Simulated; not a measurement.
# ClLuO4Bi2, Hartree-Fock: a self-consistent calculation at fixed positions

Program: an electronic-structure code (development build), plane waves with its own PAW datasets. The cell matches entry 1526508 of the Crystallography Open Database, at 0.988 times its volume per atom.

## Input

Lengths are in Å, energies in eV and positions fractional. Keys for the starting density, mixing and convergence are left out.

```yaml
crystal:
  lattice:
    - [3.80826, 0.0, 0.0]
    - [0.0, 3.80826, 0.0]
    - [0.0, 0.0, 8.821392]
  atoms:
    - { symbol: Cl, position: [0.0, 0.0, 0.5] }
    - { symbol: Lu, position: [0.0, 0.0, 0.0] }
    - { symbol: O, position: [0.5, 0.0, 0.848] }
    - { symbol: O, position: [0.0, 0.5, 0.848] }
    - { symbol: O, position: [0.5, 0.0, 0.152] }
    - { symbol: O, position: [0.0, 0.5, 0.152] }
    - { symbol: Bi, position: [0.5, 0.5, 0.7193] }
    - { symbol: Bi, position: [0.5, 0.5, 0.2807] }
kpoints:
  mp_grid: { grid: [3, 3, 1], shift: [0, 0, 0] }
magnetization:
  spin_polarized: false
scf:
  occupations: { method: fermi_dirac }
hamiltonian:
  pseudopotentials: { kind: paw }
  xc: hf
basis:
  ecutwfc: 420
```

## Result

The hybrid ran on the mesh above. Its free energy and density were then corrected to a 5×5×2 mesh, by adding the change that a PBE run showed between the two meshes.

- Free energy: -42437.8976 eV per cell, -5304.7372 eV per atom (its zero depends on the PAW datasets)
- Valence electrons: 86
- k-points at the start of the run: 3
- Spin: not polarised

Electrons near each atom are the smooth valence density's integral over a sphere (radii in Å: Cl 1.28, Lu 1.40, O 0.95, Bi 1.40). The spheres may overlap, only waves up to 11 Å⁻¹ are summed, and the values aren't ionic charges.

| Atom | Electrons |
|---|---|
| Cl 1 | 6.31 |
| Lu 2 | 22.81 |
| O 3 | 5.87 |
| O 4 | 5.87 |
| O 5 | 5.87 |
| O 6 | 5.87 |
| Bi 7 | 12.61 |
| Bi 8 | 12.61 |

Long-wave Fourier components of the smooth valence density, as its integral over the cell times exp(-iG·r), in electrons:

| h k l | d, Å | Re | Im |
|---|---|---|---|
| 0 0 1 | 8.821 | 25.4 | 0.00 |
| 0 0 2 | 4.411 | -1.14 | 0.00 |
| 0 1 0 | 3.808 | 4.84 | 0.00 |
| 1 0 0 | 3.808 | 4.84 | 0.00 |
| 0 1 1 | 3.496 | 17.9 | 0.00 |
| 0 1 -1 | 3.496 | 17.9 | 0.00 |
| 1 0 1 | 3.496 | 17.9 | 0.00 |
| 1 0 -1 | 3.496 | 17.9 | 0.00 |
| 0 0 3 | 2.941 | 4.36 | 0.00 |
| 0 1 2 | 2.882 | 33.9 | 0.00 |
| 0 1 -2 | 2.882 | 33.9 | 0.00 |
| 1 0 2 | 2.882 | 33.9 | 0.00 |
| 1 0 -2 | 2.882 | 33.9 | 0.00 |
| 1 1 0 | 2.693 | 15.8 | 0.00 |

This state isn't known to be the ground state.
